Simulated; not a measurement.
# Ti2Cl2O2, a composed functional: a self-consistent calculation at fixed positions

Program: an electronic-structure code (development build), plane waves with its own PAW datasets. The cell matches entry 1538554 of the Crystallography Open Database, at 0.972 times its volume per atom.

## Input

Lengths are in Å, energies in eV and positions fractional. Keys for the starting density, mixing and convergence are left out.

```yaml
crystal:
  lattice:
    - [3.754372, 0.0, 0.0]
    - [0.0, 3.348226, 0.0]
    - [0.0, 0.0, 7.954514]
  atoms:
    - { symbol: Ti, position: [0.0, 0.5, 0.122] }
    - { symbol: Ti, position: [0.5, 0.0, 0.878] }
    - { symbol: Cl, position: [0.0, 0.0, 0.32] }
    - { symbol: Cl, position: [0.5, 0.5, 0.68] }
    - { symbol: O, position: [0.0, 0.0, 0.935] }
    - { symbol: O, position: [0.5, 0.5, 0.065] }
kpoints:
  mp_grid: { grid: [5, 5, 3], shift: [0.5, 0.0, 0.0] }
magnetization:
  spin_polarized: false
scf:
  occupations: { method: cold, width: 0.0194 }
  lower_state_search: "off"
hamiltonian:
  pseudopotentials: { kind: paw }
  xc: { exchange: pbe, correlation: vwn5 }
basis:
  ecutwfc: 420
```

## Result

- Free energy: -8400.9799 eV per cell, -1400.1633 eV per atom (its zero depends on the PAW datasets)
- Energy extrapolated to zero smearing: -8400.9795 eV per cell
- Valence electrons: 50
- k-points at the start of the run: 18
- Spin: not polarised

Electrons near each atom are the smooth valence density's integral over a sphere (radii in Å: Ti 1.40, Cl 1.28, O 0.95). The spheres may overlap, only waves up to 11 Å⁻¹ are summed, and the values aren't ionic charges.

| Atom | Electrons |
|---|---|
| Ti 1 | 11.51 |
| Ti 2 | 11.51 |
| Cl 3 | 6.37 |
| Cl 4 | 6.37 |
| O 5 | 5.80 |
| O 6 | 5.80 |

Long-wave Fourier components of the smooth valence density, as its integral over the cell times exp(-iG·r), in electrons:

| h k l | d, Å | Re | Im |
|---|---|---|---|
| 0 0 1 | 7.955 | 20.9 | 0.00 |
| 0 0 2 | 3.977 | 1.60 | 0.00 |
| 1 0 1 | 3.395 | 0.00 | -14.6 |
| 1 0 -1 | 3.395 | 0.00 | 14.6 |
| 0 1 1 | 3.086 | 0.00 | 7.23 |
| 0 1 -1 | 3.086 | 0.00 | -7.23 |
| 1 0 2 | 2.730 | 0.00 | -2.67 |
| 1 0 -2 | 2.730 | 0.00 | 2.67 |
| 0 0 3 | 2.651 | -0.35 | 0.00 |
| 0 1 2 | 2.561 | 0.00 | 22.8 |
| 0 1 -2 | 2.561 | 0.00 | -22.8 |
| 1 1 0 | 2.499 | 0.60 | 0.00 |
| 1 -1 0 | 2.499 | 0.60 | 0.00 |
| 1 1 1 | 2.384 | -3.60 | 0.00 |

This state isn't known to be the ground state.
